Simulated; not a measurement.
# Bi2Ag2Eu2, a composed functional: a self-consistent calculation at fixed positions

Program: an electronic-structure code (development build), plane waves with its own PAW datasets. The cell matches entry 7209318 of the Crystallography Open Database, at 1.046 times its volume per atom.

## Input

Lengths are in Å, energies in eV and positions fractional. Keys for the starting density, mixing and convergence are left out.

```yaml
crystal:
  lattice:
    - [4.95026243, 0.0, 0.0]
    - [-2.47513121, 4.28705718, 0.0]
    - [0.0, 0.0, 8.26126428]
  atoms:
    - { symbol: Bi, position: [0.3333, 0.6667, 0.25] }
    - { symbol: Bi, position: [0.6666, 0.3333, 0.75] }
    - { symbol: Ag, position: [0.3333, 0.6667, 0.75] }
    - { symbol: Ag, position: [0.6666, 0.3333, 0.25] }
    - { symbol: Eu, position: [0.0, 0.0, 0.0] }
    - { symbol: Eu, position: [0.0, 0.0, 0.5] }
kpoints:
  mp_grid: { grid: [4, 4, 2], shift: [0.0, 0.0, 0.0] }
magnetization:
  spin_polarized: false
scf:
  occupations: { method: fermi_dirac }
  lower_state_search: "off"
hamiltonian:
  pseudopotentials: { kind: paw }
  xc:
    exchange: { pbe: { weight: 1.0, kappa: 1.284, mu: 0.1643 } }
    correlation: lda
basis:
  ecutwfc: 420
```

## Result

- Free energy: -57564.6339 eV per cell, -9594.1056 eV per atom (its zero depends on the PAW datasets)
- Energy extrapolated to zero smearing: -57564.0035 eV per cell
- Valence electrons: 102
- k-points at the start of the run: 14
- Spin: not polarised

Electrons near each atom are the smooth valence density's integral over a sphere (radii in Å: Bi 1.40, Ag 1.40, Eu 1.40). The spheres may overlap, only waves up to 11 Å⁻¹ are summed, and the values aren't ionic charges.

| Atom | Electrons |
|---|---|
| Bi 1 | 13.00 |
| Bi 2 | 13.00 |
| Ag 3 | 18.09 |
| Ag 4 | 18.09 |
| Eu 5 | 14.71 |
| Eu 6 | 14.71 |

Long-wave Fourier components of the smooth valence density, as its integral over the cell times exp(-iG·r), in electrons:

| h k l | d, Å | Re | Im |
|---|---|---|---|
| 0 1 0 | 4.287 | -1.45 | 0.00 |
| 1 0 0 | 4.287 | -1.46 | -0.01 |
| 1 -1 0 | 4.287 | -1.46 | -0.01 |
| 0 0 2 | 4.131 | -27.0 | 0.00 |
| 0 1 1 | 3.805 | -8.14 | 0.00 |
| 0 1 -1 | 3.805 | 8.14 | 0.00 |
| 1 0 1 | 3.805 | 8.14 | 0.00 |
| 1 0 -1 | 3.805 | -8.14 | 0.00 |
| 1 -1 1 | 3.805 | -8.14 | 0.00 |
| 1 -1 -1 | 3.805 | 8.14 | 0.00 |
| 0 1 2 | 2.975 | 39.6 | 0.00 |
| 0 1 -2 | 2.975 | 39.6 | 0.00 |
| 1 0 2 | 2.975 | 39.6 | 0.01 |
| 1 0 -2 | 2.975 | 39.6 | 0.01 |

A later search on this cell and these settings reached a state 9.2 meV per atom lower, so the state above isn't the ground state.
